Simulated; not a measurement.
# Ga14Rb2, PBEsol: a self-consistent calculation at fixed positions

Program: an electronic-structure code (development build), plane waves with its own PAW datasets. The cell matches entry 2106077 of the Crystallography Open Database, at 1.034 times its volume per atom.

## Input

Lengths are in Å, energies in eV and positions fractional. Keys for the starting density, mixing and convergence are left out.

```yaml
crystal:
  lattice:
    - [5.779189, 3.337997, 0.0]
    - [5.779189, -3.337997, 0.0]
    - [-1.91881, -3.337997, -9.627273]
  atoms:
    - { symbol: Ga, position: [0.7385, 0.1823, 0.5562] }
    - { symbol: Ga, position: [0.2615, 0.8177, 0.4438] }
    - { symbol: Ga, position: [0.5882, 0.4561, 0.1321] }
    - { symbol: Ga, position: [0.4118, 0.5439, 0.8679] }
    - { symbol: Ga, position: [0.4848, 0.2169, 0.2679] }
    - { symbol: Ga, position: [0.5152, 0.7831, 0.7321] }
    - { symbol: Ga, position: [0.5148, 0.2022, 0.7316] }
    - { symbol: Ga, position: [0.0662, 0.2168, 0.2684] }
    - { symbol: Ga, position: [0.4852, 0.7978, 0.2684] }
    - { symbol: Ga, position: [0.9338, 0.7832, 0.7316] }
    - { symbol: Rb, position: [0.1107, 0.1949, 0.9158] }
    - { symbol: Rb, position: [0.8893, 0.8051, 0.0842] }
    - { symbol: Ga, position: [0.8651, 0.8174, 0.4439] }
    - { symbol: Ga, position: [0.7387, 0.5788, 0.5561] }
    - { symbol: Ga, position: [0.1349, 0.1826, 0.5561] }
    - { symbol: Ga, position: [0.2613, 0.4212, 0.4439] }
kpoints:
  mp_grid: { grid: [4, 3, 2], shift: [0.0, 0.0, 0.0] }
magnetization:
  spin_polarized: false
scf:
  occupations: { method: fermi_dirac }
  lower_state_search: "off"
hamiltonian:
  pseudopotentials: { kind: paw }
  xc: pbesol
basis:
  ecutwfc: 420
```

## Result

- Free energy: -58840.5226 eV per cell, -3677.5327 eV per atom (its zero depends on the PAW datasets)
- Energy extrapolated to zero smearing: -58840.4809 eV per cell
- Valence electrons: 200
- k-points at the start of the run: 14
- Spin: not polarised

Electrons near each atom are the smooth valence density's integral over a sphere (radii in Å: Ga 1.40, Rb 1.40). The spheres may overlap, only waves up to 11 Å⁻¹ are summed, and the values aren't ionic charges.

| Atom | Electrons |
|---|---|
| Ga 1 | 12.17 |
| Ga 2 | 12.17 |
| Ga 3 | 12.01 |
| Ga 4 | 12.01 |
| Ga 5 | 11.98 |
| Ga 6 | 11.98 |
| Ga 7 | 11.98 |
| Ga 8 | 11.98 |
| Ga 9 | 11.98 |
| Ga 10 | 11.98 |
| Rb 11 | 7.50 |
| Rb 12 | 7.50 |
| Ga 13 | 12.16 |
| Ga 14 | 12.16 |
| Ga 15 | 12.16 |
| Ga 16 | 12.16 |

Long-wave Fourier components of the smooth valence density, as the integral over the cell of the density times exp(-iG·r), in electrons:

| h k l | d, Å | Re | Im |
|---|---|---|---|
| 0 0 1 | 9.627 | -47.8 | 0.00 |
| 0 1 0 | 5.668 | -2.54 | 0.00 |
| 1 0 -1 | 5.668 | -2.54 | 0.00 |
| 1 1 0 | 5.668 | 2.44 | 0.00 |
| 0 1 1 | 5.368 | -21.9 | 0.00 |
| 1 0 0 | 5.368 | -21.9 | 0.00 |
| 1 1 -1 | 5.364 | 21.9 | 0.00 |
| 0 0 2 | 4.814 | -10.1 | 0.00 |
| 1 1 1 | 4.514 | 0.97 | 0.00 |
| 0 1 -1 | 4.512 | -1.09 | 0.00 |
| 1 0 -2 | 4.512 | -1.10 | 0.00 |
| 0 1 2 | 4.087 | -21.8 | 0.00 |
| 1 0 1 | 4.087 | -21.8 | 0.00 |
| 1 1 -2 | 4.084 | 21.5 | 0.00 |

This state isn't known to be the ground state.
